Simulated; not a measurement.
# Pt2H8, HSE06: a self-consistent calculation at fixed positions

Program: an electronic-structure code (development build), plane waves with its own PAW datasets. The cell is a known structure type with other elements put in, at an estimated volume. It was generated, and needn't be a real material.

## Input

Lengths are in Å, energies in eV and positions fractional. Keys for the starting density, mixing and convergence are left out.

```yaml
crystal:
  lattice:
    - [0.0, 4.092231, 2.517753]
    - [0.0, -4.092231, 2.517753]
    - [4.22711, 0.0, -2.517753]
  atoms:
    - { symbol: Pt, position: [0.0, 0.0, 0.0] }
    - { symbol: Pt, position: [0.75, 0.25, 0.5] }
    - { symbol: H, position: [0.2787, 0.0055, 0.3182] }
    - { symbol: H, position: [0.6873, 0.9605, 0.6818] }
    - { symbol: H, position: [0.7105, 0.9373, 0.1818] }
    - { symbol: H, position: [0.7555, 0.5287, 0.8182] }
    - { symbol: H, position: [0.7701, 0.4919, 0.326] }
    - { symbol: H, position: [0.1659, 0.4441, 0.674] }
    - { symbol: H, position: [0.1941, 0.4159, 0.174] }
    - { symbol: H, position: [0.2419, 0.0201, 0.826] }
kpoints:
  mp_grid: { grid: [3, 3, 3], shift: [0, 0, 0] }
magnetization:
  spin_polarized: false
scf:
  occupations: { method: fermi_dirac }
hamiltonian:
  pseudopotentials: { kind: paw }
  xc: hse06
basis:
  ecutwfc: 420
```

## Result

The hybrid ran on the mesh above. Its free energy and density were then corrected to a 5×5×4 mesh, by adding the change that a PBE run showed between the two meshes.

- Free energy: -25176.7765 eV per cell, -2517.6776 eV per atom (its zero depends on the PAW datasets)
- Valence electrons: 44
- k-points at the start of the run: 8
- Spin: not polarised

Electrons near each atom are the smooth valence density's integral over a sphere (radii in Å: Pt 1.40, H 0.66). The spheres may overlap, only waves up to 11 Å⁻¹ are summed, and the values aren't ionic charges.

| Atom | Electrons |
|---|---|
| Pt 1 | 17.29 |
| Pt 2 | 17.29 |
| H 3 | 0.69 |
| H 4 | 0.69 |
| H 5 | 0.69 |
| H 6 | 0.69 |
| H 7 | 0.66 |
| H 8 | 0.66 |
| H 9 | 0.66 |
| H 10 | 0.66 |

Long-wave Fourier components of the smooth valence density, as its integral over the cell times exp(-iG·r), in electrons:

| h k l | d, Å | Re | Im |
|---|---|---|---|
| 0 1 0 | 3.825 | 13.0 | -13.2 |
| 0 1 -1 | 3.825 | 13.2 | 13.0 |
| 1 0 0 | 3.825 | 13.2 | 13.0 |
| 1 0 -1 | 3.825 | 13.0 | -13.2 |
| 1 -1 1 | 2.940 | 21.4 | 0.00 |
| 1 -1 -1 | 2.940 | 21.4 | 0.00 |
| 0 1 1 | 2.355 | 8.16 | 8.05 |
| 0 1 -2 | 2.355 | 8.05 | -8.16 |
| 1 0 1 | 2.355 | 8.05 | -8.16 |
| 1 0 -2 | 2.355 | 8.16 | 8.05 |
| 1 -2 0 | 2.308 | 7.93 | -7.80 |
| 1 -2 1 | 2.308 | 7.80 | 7.93 |
| 2 -1 0 | 2.308 | 7.80 | -7.93 |
| 2 -1 -1 | 2.308 | 7.93 | 7.80 |

This state isn't known to be the ground state.
